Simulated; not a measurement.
# VF3K, HSE06: a self-consistent calculation at fixed positions

Program: an electronic-structure code (development build), plane waves with its own PAW datasets. The cell matches entry 4344527 of the Crystallography Open Database, at 1.037 times its volume per atom.

## Input

Lengths are in Å, energies in eV and positions fractional. Keys for the starting density, mixing and convergence are left out.

```yaml
crystal:
  lattice:
    - [4.181536, 0.0, 0.0]
    - [0.0, 4.181536, 0.0]
    - [0.0, 0.0, 4.181536]
  atoms:
    - { symbol: V, position: [0.5, 0.5, 0.5], spin: 2.0 }
    - { symbol: F, position: [0.5, 0.5, 0.0], spin: 0.0 }
    - { symbol: F, position: [0.0, 0.5, 0.5], spin: 0.0 }
    - { symbol: F, position: [0.5, 0.0, 0.5], spin: 0.0 }
    - { symbol: K, position: [0.0, 0.0, 0.0], spin: 0.0 }
kpoints:
  mp_grid: { grid: [4, 4, 4], shift: [0, 0, 0] }
magnetization:
  spin_polarized: true
scf:
  occupations: { method: fermi_dirac }
hamiltonian:
  pseudopotentials: { kind: paw }
  xc: hse06
basis:
  ecutwfc: 420
```

## Result

- Free energy: -6880.9765 eV per cell, -1376.1953 eV per atom (its zero depends on the PAW datasets)
- Energy extrapolated to zero smearing: -6880.9765 eV per cell
- Valence electrons: 43
- k-points at the start of the run: 10
- Spin: collinear
- Total spin moment of the cell: about 3.0 μB

Electrons near each atom are the smooth valence density's integral over a sphere (radii in Å: V 1.40, F 0.96, K 1.40). The spheres may overlap, only waves up to 11 Å⁻¹ are summed, and the values aren't ionic charges. The spin moments are the program's own, from other spheres that don't overlap.

| Atom | Electrons | Spin moment, μB |
|---|---|---|
| V 1 | 12.21 | 2.29 |
| F 2 | 6.77 | 0.03 |
| F 3 | 6.77 | 0.03 |
| F 4 | 6.77 | 0.03 |
| K 5 | 7.81 | 0.00 |

Long-wave Fourier components of the smooth valence density, as its integral over the cell times exp(-iG·r), in electrons:

| h k l | d, Å | Re | Im |
|---|---|---|---|
| 0 0 1 | 4.181 | -9.90 | 0.00 |
| 0 1 0 | 4.181 | -9.90 | 0.00 |
| 1 0 0 | 4.181 | -9.90 | 0.00 |
| 0 1 1 | 2.957 | 7.77 | 0.00 |
| 0 1 -1 | 2.957 | 7.77 | 0.00 |
| 1 0 1 | 2.957 | 7.77 | 0.00 |
| 1 0 -1 | 2.957 | 7.77 | 0.00 |
| 1 1 0 | 2.957 | 7.77 | 0.00 |
| 1 -1 0 | 2.957 | 7.77 | 0.00 |
| 1 1 1 | 2.414 | 11.3 | 0.00 |
| 1 1 -1 | 2.414 | 11.3 | 0.00 |
| 1 -1 1 | 2.414 | 11.3 | 0.00 |
| 1 -1 -1 | 2.414 | 11.3 | 0.00 |
| 0 0 2 | 2.091 | 22.0 | 0.00 |

This state isn't known to be the ground state. A hybrid can settle in a wrong state on a partly filled d or f shell, so these values are doubtful.
